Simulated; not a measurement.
# GaF4, r2SCAN: a self-consistent calculation at fixed positions

Program: an electronic-structure code (development build), plane waves with its own PAW datasets. The system is an isolated atom, molecule or cluster in a periodic box.

## Input

Lengths are in Å, energies in eV and positions fractional. Keys for the starting density, mixing and convergence are left out.

```yaml
crystal:
  lattice:
    - [10.220606, 0.0, 0.0]
    - [0.0, 10.220606, 0.0]
    - [0.0, 0.0, 10.220606]
  atoms:
    - { symbol: Ga, position: [0.5, 0.5, 0.5], spin: 0.2 }
    - { symbol: F, position: [0.600383793, 0.600383793, 0.600383793], spin: 0.2 }
    - { symbol: F, position: [0.600383793, 0.399616207, 0.399616207], spin: 0.2 }
    - { symbol: F, position: [0.399616207, 0.600383793, 0.399616207], spin: 0.2 }
    - { symbol: F, position: [0.399616207, 0.399616207, 0.600383793], spin: 0.2 }
kpoints:
  mp_grid: { grid: [1, 1, 1], shift: [0.0, 0.0, 0.0] }
magnetization:
  spin_polarized: true
scf:
  occupations: { method: fermi_dirac }
hamiltonian:
  pseudopotentials: { kind: paw }
  xc: r2scan
basis:
  ecutwfc: 500
```

## Result

- Free energy: -7026.6194 eV per cell, -1405.3239 eV per atom (its zero depends on the PAW datasets)
- Energy extrapolated to zero smearing: -7026.4988 eV per cell
- Valence electrons: 41
- k-points at the start of the run: 1 (the crystal's symmetry wasn't imposed)
- Spin: collinear
- Total spin moment of the cell: about 1.0 μB

Electrons near each atom are the smooth valence density's integral over a sphere (radii in Å: Ga 1.40, F 0.96). The spheres may overlap, only waves up to 11 Å⁻¹ are summed, and the values aren't ionic charges. The spin moments are the program's own, from other spheres that don't overlap.

| Atom | Electrons | Spin moment, μB |
|---|---|---|
| Ga 1 | 13.66 | 0.00 |
| F 2 | 6.64 | 0.22 |
| F 3 | 6.64 | 0.22 |
| F 4 | 6.64 | 0.23 |
| F 5 | 6.64 | 0.23 |

Long-wave Fourier components of the smooth valence density, as its integral over the cell times exp(-iG·r), in electrons:

| h k l | d, Å | Re | Im |
|---|---|---|---|
| 0 0 1 | 10.221 | -34.4 | 0.00 |
| 0 1 0 | 10.221 | -34.4 | 0.00 |
| 1 0 0 | 10.221 | -34.4 | 0.01 |
| 0 1 1 | 7.227 | 29.2 | 0.00 |
| 0 1 -1 | 7.227 | 29.2 | 0.00 |
| 1 0 1 | 7.227 | 29.2 | 0.00 |
| 1 0 -1 | 7.227 | 29.2 | 0.00 |
| 1 1 0 | 7.227 | 29.2 | 0.00 |
| 1 -1 0 | 7.227 | 29.2 | 0.00 |
| 1 1 1 | 5.901 | -25.1 | -5.51 |
| 1 1 -1 | 5.901 | -25.1 | 5.51 |
| 1 -1 1 | 5.901 | -25.1 | 5.51 |
| 1 -1 -1 | 5.901 | -25.1 | -5.51 |
| 0 0 2 | 5.110 | 18.7 | 0.01 |

This state isn't known to be the ground state.
